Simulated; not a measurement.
# N4Th4, PBEsol: a self-consistent calculation at fixed positions

Program: an electronic-structure code (development build), plane waves with its own PAW datasets. The cell is a known structure type with other elements put in, at an estimated volume. It was generated, and needn't be a real material.

## Input

Lengths are in Å, energies in eV and positions fractional. Keys for the starting density, mixing and convergence are left out.

```yaml
crystal:
  lattice:
    - [0.0, 3.711204, 0.0]
    - [6.556175, -1.855602, 0.0]
    - [0.538113, 0.0, -6.527018]
  atoms:
    - { symbol: "N", position: [0.0221, 0.0442, 0.9167] }
    - { symbol: "N", position: [0.9779, 0.9558, 0.0833] }
    - { symbol: Th, position: [0.3559, 0.7118, 0.908] }
    - { symbol: Th, position: [0.6441, 0.2882, 0.092] }
    - { symbol: "N", position: [0.2441, 0.4882, 0.2514] }
    - { symbol: "N", position: [0.7559, 0.5118, 0.7486] }
    - { symbol: Th, position: [0.154, 0.308, 0.6074] }
    - { symbol: Th, position: [0.846, 0.692, 0.3926] }
kpoints:
  mp_grid: { grid: [5, 3, 3], shift: [0.0, 0.5, 0.0] }
magnetization:
  spin_polarized: false
scf:
  occupations: { method: fermi_dirac }
  lower_state_search: "off"
hamiltonian:
  pseudopotentials: { kind: paw }
  xc: pbesol
basis:
  ecutwfc: 420
```

## Result

- Free energy: -53746.2111 eV per cell, -6718.2764 eV per atom (its zero depends on the PAW datasets)
- Energy extrapolated to zero smearing: -53746.1192 eV per cell
- Valence electrons: 68
- k-points at the start of the run: 23
- Spin: not polarised

Electrons near each atom are the smooth valence density's integral over a sphere (radii in Å: N 1.02, Th 1.40). The spheres may overlap, only waves up to 11 Å⁻¹ are summed, and the values aren't ionic charges.

| Atom | Electrons |
|---|---|
| N 1 | 5.54 |
| N 2 | 5.54 |
| Th 3 | 8.64 |
| Th 4 | 8.64 |
| N 5 | 4.85 |
| N 6 | 4.85 |
| Th 7 | 8.66 |
| Th 8 | 8.66 |

Long-wave Fourier components of the smooth valence density, as its integral over the cell times exp(-iG·r), in electrons:

| h k l | d, Å | Re | Im |
|---|---|---|---|
| 0 1 0 | 6.534 | -11.5 | 0.00 |
| 0 0 1 | 6.527 | 8.82 | 0.00 |
| 0 1 1 | 4.820 | 9.69 | 0.00 |
| 0 1 -1 | 4.439 | 6.65 | 0.00 |
| 1 0 0 | 3.570 | 7.08 | 0.00 |
| 1 -1 0 | 3.570 | 7.08 | 0.00 |
| 0 2 0 | 3.267 | -1.36 | 0.00 |
| 0 0 2 | 3.264 | 1.64 | 0.00 |
| 1 0 1 | 3.162 | -0.61 | 0.00 |
| 1 -1 -1 | 3.162 | -0.61 | 0.00 |
| 1 0 -1 | 3.103 | -3.15 | 0.00 |
| 1 -1 1 | 3.103 | -3.15 | 0.00 |
| 0 2 1 | 3.023 | 5.01 | 0.00 |
| 0 1 2 | 3.021 | -3.60 | 0.00 |

This state isn't known to be the ground state.
